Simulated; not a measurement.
# Y2O2Pd, r2SCAN with spin-orbit coupling: a self-consistent calculation at fixed positions

Program: an electronic-structure code (development build), plane waves with its own PAW datasets. The cell is a known structure type with other elements put in, at an estimated volume. It was generated, and needn't be a real material.

## Input

Lengths are in Å, energies in eV and positions fractional. Keys for the starting density, mixing and convergence are left out.

```yaml
crystal:
  lattice:
    - [1.905431, 3.3003, 0.0]
    - [-1.905431, 3.3003, 0.0]
    - [0.0, 0.0, 6.670413]
  atoms:
    - { symbol: "Y", position: [0.3333, 0.3334, 0.29] }
    - { symbol: "Y", position: [0.6667, 0.6666, 0.71] }
    - { symbol: O, position: [0.3333, 0.3334, 0.62] }
    - { symbol: O, position: [0.6667, 0.6666, 0.38] }
    - { symbol: Pd, position: [0.0, 0.0, 0.0], spin: 1, spin_axis: [0.0, 0.0, 1.0] }
kpoints:
  mp_grid: { grid: [5, 5, 3], shift: [0.0, 0.0, 0.0] }
magnetization:
  noncollinear: true
  spin_orbit: true
scf:
  occupations: { method: cold, width: 0.0248 }
hamiltonian:
  pseudopotentials: { kind: paw_fr }
  xc: r2scan
basis:
  ecutwfc: 500
```

## Result

- Free energy: -15833.8512 eV per cell, -3166.7702 eV per atom (its zero depends on the PAW datasets)
- Energy extrapolated to zero smearing: -15833.8512 eV per cell
- Valence electrons: 52
- k-points at the start of the run: 24
- Spin: spinor wavefunctions, with every site's spin moment under 0.01 μB

Electrons near each atom are the smooth valence density's integral over a sphere (radii in Å: Y 1.40, O 0.95, Pd 1.40). The spheres may overlap, only waves up to 11 Å⁻¹ are summed, and the values aren't ionic charges.

| Atom | Electrons |
|---|---|
| Y 1 | 9.00 |
| Y 2 | 9.00 |
| O 3 | 5.77 |
| O 4 | 5.77 |
| Pd 5 | 17.42 |

Long-wave Fourier components of the smooth valence density, as its integral over the cell times exp(-iG·r), in electrons:

| h k l | d, Å | Re | Im |
|---|---|---|---|
| 0 0 1 | 6.670 | 3.63 | 0.00 |
| 0 0 2 | 3.335 | 3.11 | 0.00 |
| 0 1 0 | 3.300 | 1.82 | 0.00 |
| 1 0 0 | 3.300 | 1.84 | 0.00 |
| 1 1 0 | 3.300 | 1.84 | 0.00 |
| 0 1 1 | 2.958 | 13.0 | 0.00 |
| 0 1 -1 | 2.958 | 19.5 | 0.00 |
| 1 0 1 | 2.958 | 13.0 | 0.00 |
| 1 0 -1 | 2.958 | 19.5 | 0.00 |
| 1 1 1 | 2.958 | 19.5 | 0.00 |
| 1 1 -1 | 2.958 | 13.0 | 0.00 |
| 0 1 2 | 2.346 | 9.05 | 0.00 |
| 0 1 -2 | 2.346 | 15.5 | 0.00 |
| 1 0 2 | 2.346 | 9.04 | 0.00 |

This state isn't known to be the ground state.
